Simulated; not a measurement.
# CeC, PBE: a self-consistent calculation at fixed positions

Program: an electronic-structure code (development build), plane waves with its own PAW datasets. The cell is a crystal's, with a point defect. It was generated, and needn't be a real material.

## Input

Lengths are in Å, energies in eV and positions fractional. Keys for the starting density, mixing and convergence are left out.

```yaml
crystal:
  lattice:
    - [-0.068287, 3.838796, -0.098934]
    - [3.868559, -0.068287, 0.039562]
    - [1.867072, 1.967938, -3.313159]
  atoms:
    - { symbol: Ce, position: [0.010819, 0.012311, 0.997629] }
    - { symbol: C, position: [0.640985, 0.597826, 0.823948] }
kpoints:
  mp_grid: { grid: [6, 5, 6], shift: [0.0, 0.0, 0.0] }
magnetization:
  spin_polarized: false
scf:
  occupations: { method: tetrahedron }
  lower_state_search: "off"
hamiltonian:
  pseudopotentials: { kind: paw }
  xc: pbe
basis:
  ecutwfc: 420
```

## Result

- Free energy: -6825.6843 eV per cell, -3412.8422 eV per atom (its zero depends on the PAW datasets)
- Valence electrons: 16
- k-points at the start of the run: 92
- Spin: not polarised

Electrons near each atom are the smooth valence density's integral over a sphere (radii in Å: Ce 1.40, C 1.06). The spheres may overlap, only waves up to 11 Å⁻¹ are summed, and the values aren't ionic charges.

| Atom | Electrons |
|---|---|
| Ce 1 | 9.18 |
| C 2 | 3.38 |

Long-wave Fourier components of the smooth valence density, as its integral over the cell times exp(-iG·r), in electrons:

| h k l | d, Å | Re | Im |
|---|---|---|---|
| 1 0 1 | 3.385 | 2.76 | -0.88 |
| 0 1 0 | 3.359 | 3.15 | 1.17 |
| 0 1 1 | 3.304 | 2.90 | -1.60 |
| 0 0 1 | 3.280 | 6.42 | 2.52 |
| 1 0 0 | 3.239 | 3.47 | 1.72 |
| 1 -1 0 | 2.771 | 6.00 | -0.55 |
| 1 1 1 | 2.676 | 5.48 | -1.26 |
| 1 -1 1 | 2.171 | 3.02 | 0.95 |
| 1 1 2 | 2.096 | 2.76 | 0.47 |
| 1 -1 -1 | 2.066 | 2.00 | -1.11 |
| 1 1 0 | 2.051 | 1.79 | -1.33 |
| 1 0 2 | 1.942 | 1.14 | -0.95 |
| 0 2 1 | 1.933 | 2.17 | -0.30 |
| 0 1 -1 | 1.919 | 1.43 | 0.79 |

This state isn't known to be the ground state.
